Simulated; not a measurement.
# Er4Ge8V4, r2SCAN: a self-consistent calculation at fixed positions

Program: an electronic-structure code (development build), plane waves with its own PAW datasets. The cell is a known structure type with other elements put in, at an estimated volume. It was generated, and needn't be a real material.

## Input

Lengths are in Å, energies in eV and positions fractional. Keys for the starting density, mixing and convergence are left out.

```yaml
crystal:
  lattice:
    - [0.0, 8.570544, 0.0]
    - [4.182588, 0.0, 0.0]
    - [2.091294, 4.285272, -8.001716]
  atoms:
    - { symbol: Er, position: [0.70395, 0.20395, 0.5921] }
    - { symbol: Er, position: [0.29605, 0.79605, 0.4079] }
    - { symbol: Er, position: [0.26022, 0.0, 0.0] }
    - { symbol: Er, position: [0.73978, 0.0, 0.0] }
    - { symbol: Ge, position: [0.35258, 0.19582, 0.60836] }
    - { symbol: Ge, position: [0.03906, 0.19582, 0.60836] }
    - { symbol: Ge, position: [0.64742, 0.80418, 0.39164] }
    - { symbol: Ge, position: [0.96094, 0.80418, 0.39164] }
    - { symbol: Ge, position: [0.92037, 0.42037, 0.15926] }
    - { symbol: Ge, position: [0.07963, 0.57963, 0.84074] }
    - { symbol: Ge, position: [0.57696, 0.57696, 0.84608] }
    - { symbol: Ge, position: [0.42304, 0.42304, 0.15392] }
    - { symbol: V, position: [0.60116, 0.35219, 0.29562] }
    - { symbol: V, position: [0.10322, 0.35219, 0.29562] }
    - { symbol: V, position: [0.39884, 0.64781, 0.70438] }
    - { symbol: V, position: [0.89678, 0.64781, 0.70438] }
kpoints:
  mp_grid: { grid: [3, 5, 3], shift: [0.0, 0.0, 0.5] }
magnetization:
  spin_polarized: false
scf:
  occupations: { method: cold, width: 0.1237 }
hamiltonian:
  pseudopotentials: { kind: paw }
  xc: r2scan
basis:
  ecutwfc: 500
```

## Result

- Free energy: -94480.4458 eV per cell, -5905.0279 eV per atom (its zero depends on the PAW datasets)
- Energy extrapolated to zero smearing: -94480.4156 eV per cell
- Valence electrons: 252
- k-points at the start of the run: 23 (the crystal's symmetry wasn't imposed)
- Spin: not polarised

Electrons near each atom are the smooth valence density's integral over a sphere (radii in Å: Er 1.40, Ge 1.40, V 1.40). The spheres may overlap, only waves up to 11 Å⁻¹ are summed, and the values aren't ionic charges.

| Atom | Electrons |
|---|---|
| Er 1 | 20.12 |
| Er 2 | 20.12 |
| Er 3 | 19.96 |
| Er 4 | 19.96 |
| Ge 5 | 13.36 |
| Ge 6 | 13.36 |
| Ge 7 | 13.36 |
| Ge 8 | 13.36 |
| Ge 9 | 13.19 |
| Ge 10 | 13.19 |
| Ge 11 | 13.38 |
| Ge 12 | 13.38 |
| V 13 | 12.55 |
| V 14 | 12.55 |
| V 15 | 12.55 |
| V 16 | 12.55 |

Long-wave Fourier components of the smooth valence density, as its integral over the cell times exp(-iG·r), in electrons:

| h k l | d, Å | Re | Im |
|---|---|---|---|
| 0 0 1 | 8.002 | -18.8 | 0.00 |
| 1 0 0 | 7.555 | -4.97 | 0.00 |
| 1 0 1 | 7.555 | -4.97 | 0.00 |
| 1 0 2 | 4.529 | 2.09 | 0.00 |
| 1 0 -1 | 4.529 | 2.08 | 0.00 |
| 2 0 1 | 4.285 | -12.7 | 0.00 |
| 0 1 0 | 4.047 | -4.80 | 0.00 |
| 0 1 1 | 4.047 | -4.79 | 0.00 |
| 0 0 2 | 4.001 | 5.89 | 0.00 |
| 2 0 0 | 3.778 | -12.3 | 0.00 |
| 2 0 2 | 3.778 | -12.3 | 0.00 |
| 1 1 1 | 3.759 | -10.9 | 0.00 |
| 1 -1 0 | 3.759 | -10.8 | 0.00 |
| 1 1 0 | 3.402 | 6.96 | 0.00 |

This state isn't known to be the ground state.
